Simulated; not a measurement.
# Co2MoB4, HSE06: a self-consistent calculation at fixed positions

Program: an electronic-structure code (development build), plane waves with its own PAW datasets. The cell is strained, with displaced atoms. It was generated, and needn't be a real material.

## Input

Lengths are in Å, energies in eV and positions fractional. Keys for the starting density, mixing and convergence are left out.

```yaml
crystal:
  lattice:
    - [-0.008445, 0.016686, 3.005014]
    - [3.094621, -0.003216, -0.008615]
    - [1.544968, 6.188581, -1.472066]
  atoms:
    - { symbol: Co, position: [0.16269, 0.860767, 0.335483] }
    - { symbol: Co, position: [0.784772, 0.225654, 0.605296] }
    - { symbol: Mo, position: [0.477681, 0.952564, 0.008309] }
    - { symbol: B, position: [0.40286, 0.619697, 0.762635] }
    - { symbol: B, position: [0.62713, 0.348856, 0.22918] }
    - { symbol: B, position: [0.934022, 0.558134, 0.898642] }
    - { symbol: B, position: [0.058457, 0.470113, 0.107043] }
kpoints:
  mp_grid: { grid: [4, 4, 2], shift: [0, 0, 0] }
magnetization:
  spin_polarized: false
scf:
  occupations: { method: fermi_dirac, width: 0.045 }
hamiltonian:
  pseudopotentials: { kind: paw }
  xc: hse06
basis:
  ecutwfc: 420
```

## Result

The hybrid ran on the mesh above. Its free energy and density were then corrected to a 6×6×3 mesh, by adding the change that a PBE run showed between the two meshes.

- Free energy: -15825.0389 eV per cell, -2260.7198 eV per atom (its zero depends on the PAW datasets)
- Valence electrons: 60
- k-points at the start of the run: 20
- Spin: not polarised

Electrons near each atom are the smooth valence density's integral over a sphere (radii in Å: Co 1.39, Mo 1.40, B 1.15). The spheres may overlap, only waves up to 11 Å⁻¹ are summed, and the values aren't ionic charges.

| Atom | Electrons |
|---|---|
| Co 1 | 17.32 |
| Co 2 | 16.74 |
| Mo 3 | 13.96 |
| B 4 | 3.33 |
| B 5 | 3.67 |
| B 6 | 4.31 |
| B 7 | 4.57 |

Long-wave Fourier components of the smooth valence density, as its integral over the cell times exp(-iG·r), in electrons:

| h k l | d, Å | Re | Im |
|---|---|---|---|
| 0 0 1 | 6.198 | -4.01 | -4.55 |
| 0 0 2 | 3.099 | 2.92 | -2.22 |
| 0 1 0 | 3.004 | 12.8 | -0.41 |
| 0 1 1 | 3.001 | 12.8 | 1.06 |
| 1 0 0 | 2.928 | 2.36 | 0.74 |
| 1 0 -1 | 2.913 | 4.66 | -1.31 |
| 0 1 -1 | 2.479 | -13.7 | 12.0 |
| 0 1 2 | 2.474 | -15.7 | -0.62 |
| 1 0 1 | 2.443 | -23.7 | -7.90 |
| 1 0 -2 | 2.417 | -24.4 | 2.89 |
| 1 -1 -1 | 2.162 | 14.5 | 5.09 |
| 1 1 0 | 2.150 | 15.5 | -4.21 |
| 0 0 3 | 2.066 | 17.4 | 7.99 |
| 1 -1 0 | 2.047 | -17.7 | -5.14 |

This state isn't known to be the ground state.
